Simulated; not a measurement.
# Ge2La, a composed functional: a self-consistent calculation at fixed positions

Program: an electronic-structure code (development build), plane waves with its own PAW datasets. The cell is a known structure type with other elements put in, at an estimated volume. It was generated, and needn't be a real material.

## Input

Lengths are in Å, energies in eV and positions fractional. Keys for the starting density, mixing and convergence are left out.

```yaml
crystal:
  lattice:
    - [0.0, 3.272685, 3.272685]
    - [3.272685, 0.0, 3.272685]
    - [3.272685, 3.272685, 0.0]
  atoms:
    - { symbol: Ge, position: [0.25, 0.25, 0.25] }
    - { symbol: Ge, position: [0.75, 0.75, 0.75] }
    - { symbol: La, position: [0.0, 0.0, 0.0] }
kpoints:
  mp_grid: { grid: [5, 5, 5], shift: [0.0, 0.0, 0.0] }
magnetization:
  spin_polarized: false
scf:
  occupations: { method: fermi_dirac }
  lower_state_search: "off"
hamiltonian:
  pseudopotentials: { kind: paw }
  xc:
    exchange: { pbe: { weight: 1.0, kappa: 0.637, mu: 0.1867 } }
    correlation: { pbe: { weight: 1.0, beta: 0.0333 } }
basis:
  ecutwfc: 420
```

## Result

- Free energy: -14808.1117 eV per cell, -4936.0372 eV per atom (its zero depends on the PAW datasets)
- Energy extrapolated to zero smearing: -14808.0751 eV per cell
- Valence electrons: 39
- k-points at the start of the run: 10
- Spin: not polarised

Electrons near each atom are the smooth valence density's integral over a sphere (radii in Å: Ge 1.40, La 1.40). The spheres may overlap, only waves up to 11 Å⁻¹ are summed, and the values aren't ionic charges.

| Atom | Electrons |
|---|---|
| Ge 1 | 12.89 |
| Ge 2 | 12.89 |
| La 3 | 8.57 |

Long-wave Fourier components of the smooth valence density, as its integral over the cell times exp(-iG·r), in electrons:

| h k l | d, Å | Re | Im |
|---|---|---|---|
| 0 0 1 | 3.779 | 5.60 | 0.00 |
| 0 1 0 | 3.779 | 5.60 | 0.00 |
| 1 0 0 | 3.779 | 5.60 | 0.00 |
| 1 1 1 | 3.779 | 5.60 | 0.00 |
| 0 1 1 | 3.273 | -15.6 | 0.00 |
| 1 0 1 | 3.273 | -15.6 | 0.00 |
| 1 1 0 | 3.273 | -15.6 | 0.00 |
| 0 1 -1 | 2.314 | 18.6 | 0.00 |
| 1 0 -1 | 2.314 | 18.6 | 0.00 |
| 1 1 2 | 2.314 | 18.6 | 0.00 |
| 1 -1 0 | 2.314 | 18.6 | 0.00 |
| 1 2 1 | 2.314 | 18.6 | 0.00 |
| 2 1 1 | 2.314 | 18.6 | 0.00 |
| 0 1 2 | 1.974 | 1.31 | 0.00 |

This state isn't known to be the ground state.
